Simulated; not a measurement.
# Ho2Ni4Si4, PBE: a self-consistent calculation at fixed positions

Program: an electronic-structure code (development build), plane waves with its own PAW datasets. The cell is a known structure type with other elements put in, at an estimated volume. It was generated, and needn't be a real material.

## Input

Lengths are in Å, energies in eV and positions fractional. Keys for the starting density, mixing and convergence are left out.

```yaml
crystal:
  lattice:
    - [3.91741216, 3.91741216, 0.0]
    - [-3.91741216, 3.91741216, 0.0]
    - [1.95870608, 1.95870608, -4.66010263]
  atoms:
    - { symbol: Ho, position: [0.0, 0.0, 0.0] }
    - { symbol: Ho, position: [0.5, 0.5, 0.0] }
    - { symbol: Ni, position: [0.0, 0.75, 0.5] }
    - { symbol: Ni, position: [0.5, 0.25, 0.5] }
    - { symbol: Ni, position: [0.0, 0.25, 0.5] }
    - { symbol: Ni, position: [0.5, 0.75, 0.5] }
    - { symbol: Si, position: [0.371, 0.0, 0.258] }
    - { symbol: Si, position: [0.871, 0.5, 0.258] }
    - { symbol: Si, position: [0.129, 0.5, 0.742] }
    - { symbol: Si, position: [0.629, 0.0, 0.742] }
kpoints:
  mp_grid: { grid: [4, 3, 4], shift: [0.0, 0.0, 0.5] }
magnetization:
  spin_polarized: true
scf:
  occupations: { method: fermi_dirac, width: 0.15 }
hamiltonian:
  pseudopotentials: { kind: paw }
  xc: pbe
basis:
  ecutwfc: 420
```

## Result

- Free energy: -48548.8657 eV per cell, -4854.8866 eV per atom (its zero depends on the PAW datasets)
- Energy extrapolated to zero smearing: -48548.4304 eV per cell
- Valence electrons: 130
- k-points at the start of the run: 12
- Spin: collinear
- Total spin moment of the cell: about 7.4 μB

Electrons near each atom are the smooth valence density's integral over a sphere (radii in Å: Ho 1.40, Ni 1.38, Si 1.40). The spheres may overlap, only waves up to 11 Å⁻¹ are summed, and the values aren't ionic charges. The spin moments are the program's own, from other spheres that don't overlap.

| Atom | Electrons | Spin moment, μB |
|---|---|---|
| Ho 1 | 18.98 | 3.66 |
| Ho 2 | 18.98 | 3.66 |
| Ni 3 | 18.19 | 0.01 |
| Ni 4 | 18.19 | 0.01 |
| Ni 5 | 18.19 | 0.01 |
| Ni 6 | 18.19 | 0.01 |
| Si 7 | 3.90 | 0.00 |
| Si 8 | 3.90 | 0.00 |
| Si 9 | 3.90 | 0.00 |
| Si 10 | 3.90 | 0.00 |

Long-wave Fourier components of the smooth valence density, as its integral over the cell times exp(-iG·r), in electrons:

| h k l | d, Å | Re | Im |
|---|---|---|---|
| 0 0 1 | 4.660 | -30.0 | 0.00 |
| 1 1 0 | 3.611 | 25.6 | 0.00 |
| 1 1 1 | 3.611 | 25.6 | 0.00 |
| 1 -1 0 | 3.611 | 25.6 | 0.00 |
| 1 -1 1 | 3.611 | 25.6 | 0.00 |
| 0 2 0 | 2.770 | -23.6 | 0.00 |
| 2 0 1 | 2.770 | -23.6 | 0.00 |
| 1 1 2 | 2.434 | 24.3 | 0.00 |
| 1 1 -1 | 2.434 | 24.3 | 0.00 |
| 1 -1 2 | 2.434 | 24.3 | 0.00 |
| 1 -1 -1 | 2.434 | 24.3 | 0.00 |
| 0 2 1 | 2.381 | 70.0 | 0.00 |
| 0 2 -1 | 2.381 | 70.0 | 0.00 |
| 2 0 0 | 2.381 | 70.0 | 0.00 |

This state isn't known to be the ground state. An open f shell has many self-consistent states, and a run often ends in a higher one.
